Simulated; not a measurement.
# Th2Rh4, PBE: a self-consistent calculation at fixed positions

Program: an electronic-structure code (development build), plane waves with its own PAW datasets. The cell is a known structure type with other elements put in, then strained and with its atoms displaced. It was generated, and needn't be a real material.

## Input

Lengths are in Å, energies in eV and positions fractional. Keys for the starting density, mixing and convergence are left out.

```yaml
crystal:
  lattice:
    - [-0.115892, 3.846264, 3.992732]
    - [3.930405, 0.005255, 3.871584]
    - [3.905007, 3.699718, 0.030653]
  atoms:
    - { symbol: Th, position: [0.919046, 0.970226, 0.089612] }
    - { symbol: Th, position: [0.211007, 0.224815, 0.282838] }
    - { symbol: Rh, position: [0.574806, 0.656895, 0.658631] }
    - { symbol: Rh, position: [0.067884, 0.613938, 0.676246] }
    - { symbol: Rh, position: [0.653807, 0.618362, 0.093771] }
    - { symbol: Rh, position: [0.568946, 0.183005, 0.636296] }
kpoints:
  mp_grid: { grid: [4, 4, 4], shift: [0.5, 0.0, 0.5] }
magnetization:
  spin_polarized: false
scf:
  occupations: { method: fermi_dirac }
  lower_state_search: "off"
hamiltonian:
  pseudopotentials: { kind: paw }
  xc: pbe
basis:
  ecutwfc: 420
```

## Result

- Free energy: -52082.1385 eV per cell, -8680.3564 eV per atom (its zero depends on the PAW datasets)
- Energy extrapolated to zero smearing: -52082.0412 eV per cell
- Valence electrons: 92
- k-points at the start of the run: 32
- Spin: not polarised

Electrons near each atom are the smooth valence density's integral over a sphere (radii in Å: Th 1.40, Rh 1.40). The spheres may overlap, only waves up to 11 Å⁻¹ are summed, and the values aren't ionic charges.

| Atom | Electrons |
|---|---|
| Th 1 | 8.68 |
| Th 2 | 8.65 |
| Rh 3 | 16.39 |
| Rh 4 | 16.45 |
| Rh 5 | 16.52 |
| Rh 6 | 16.30 |

Long-wave Fourier components of the smooth valence density, as its integral over the cell times exp(-iG·r), in electrons:

| h k l | d, Å | Re | Im |
|---|---|---|---|
| 1 0 0 | 4.634 | -12.2 | 14.4 |
| 1 1 1 | 4.456 | -12.1 | -13.3 |
| 0 1 0 | 4.445 | -14.4 | 11.6 |
| 0 0 1 | 4.402 | -6.74 | 15.9 |
| 0 1 1 | 3.973 | -6.41 | -2.04 |
| 1 1 0 | 3.914 | -6.43 | 0.56 |
| 1 0 1 | 3.766 | 4.19 | -0.01 |
| 1 0 -1 | 2.819 | 5.18 | 11.0 |
| 1 -1 0 | 2.784 | 7.45 | -5.44 |
| 2 1 1 | 2.768 | 6.14 | -2.00 |
| 1 2 1 | 2.758 | 7.04 | 12.1 |
| 1 1 2 | 2.686 | 5.92 | -4.29 |
| 0 1 -1 | 2.663 | 4.50 | 11.0 |
| 1 -1 -1 | 2.429 | 9.83 | 15.5 |

This state isn't known to be the ground state.
